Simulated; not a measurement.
# Sn2S2Ni3, PBE +U: a self-consistent calculation at fixed positions

Program: an electronic-structure code (development build), plane waves with its own PAW datasets. The cell is strained, with displaced atoms. It was generated, and needn't be a real material.

## Input

Lengths are in Å, energies in eV and positions fractional. Keys for the starting density, mixing and convergence are left out.

```yaml
crystal:
  lattice:
    - [5.421695, 0.001324, 2.7e-05]
    - [2.656089, 4.728808, 0.00086]
    - [2.655337, 1.555676, 4.46569]
  atoms:
    - { symbol: Sn, position: [0.492318, 0.571048, 0.443871], spin: 0.0 }
    - { symbol: S, position: [0.159505, 0.273766, 0.231575], spin: 0.0 }
    - { symbol: S, position: [0.806631, 0.766357, 0.818025], spin: 0.0 }
    - { symbol: Sn, position: [0.993506, 0.020412, 0.964235], spin: 0.0 }
    - { symbol: Ni, position: [0.956392, 0.521742, 0.495044], spin: 2.0 }
    - { symbol: Ni, position: [0.481102, 0.049892, 0.494959], spin: 2.0 }
    - { symbol: Ni, position: [0.510327, 0.481969, 0.016703], spin: 2.0 }
kpoints:
  mp_grid: { grid: [4, 4, 4], shift: [0.0, 0.0, 0.0] }
magnetization:
  spin_polarized: true
  magnetic_field: 2.56
scf:
  occupations: { method: fermi_dirac, width: 0.0146 }
hamiltonian:
  pseudopotentials: { kind: paw }
  xc: pbe
  hubbard:
    projectors: all-electron-ortho-atomic
    sites: [{ species: Ni, l: d, u_eff: 2.92 }]
basis:
  ecutwfc: 420
```

## Result

- Free energy: -31369.3654 eV per cell, -4481.3379 eV per atom (its zero depends on the PAW datasets)
- Energy extrapolated to zero smearing: -31369.3640 eV per cell
- Valence electrons: 94
- k-points at the start of the run: 36
- Spin: collinear
- Total spin moment of the cell: about 0.3 μB

Electrons near each atom are the smooth valence density's integral over a sphere (radii in Å: Sn 1.40, S 1.32, Ni 1.38). The spheres may overlap, only waves up to 11 Å⁻¹ are summed, and the values aren't ionic charges. The spin moments are the program's own, from other spheres that don't overlap.

| Atom | Electrons | Spin moment, μB |
|---|---|---|
| Sn 1 | 12.23 | 0.01 |
| S 2 | 5.65 | 0.01 |
| S 3 | 5.41 | 0.01 |
| Sn 4 | 12.24 | 0.01 |
| Ni 5 | 18.25 | 0.05 |
| Ni 6 | 17.79 | 0.05 |
| Ni 7 | 18.01 | 0.15 |

Long-wave Fourier components of the smooth valence density, as its integral over the cell times exp(-iG·r), in electrons:

| h k l | d, Å | Re | Im |
|---|---|---|---|
| 0 0 1 | 4.465 | -13.2 | -4.27 |
| 0 1 0 | 4.465 | -15.5 | -1.30 |
| 1 0 0 | 4.464 | -12.5 | 3.73 |
| 1 1 1 | 4.405 | 41.3 | 2.05 |
| 0 1 1 | 3.854 | -1.91 | 4.46 |
| 1 1 0 | 3.854 | -2.54 | -2.90 |
| 1 0 1 | 3.853 | -1.32 | 6.89 |
| 1 0 -1 | 2.739 | 5.83 | -5.02 |
| 0 1 -1 | 2.739 | 4.23 | -8.43 |
| 1 -1 0 | 2.739 | 6.66 | -7.32 |
| 1 2 1 | 2.712 | 2.63 | -11.6 |
| 1 1 2 | 2.711 | 3.40 | 0.99 |
| 2 1 1 | 2.711 | 2.15 | 8.92 |
| 1 -1 -1 | 2.335 | 33.0 | 6.67 |

This state isn't known to be the ground state.
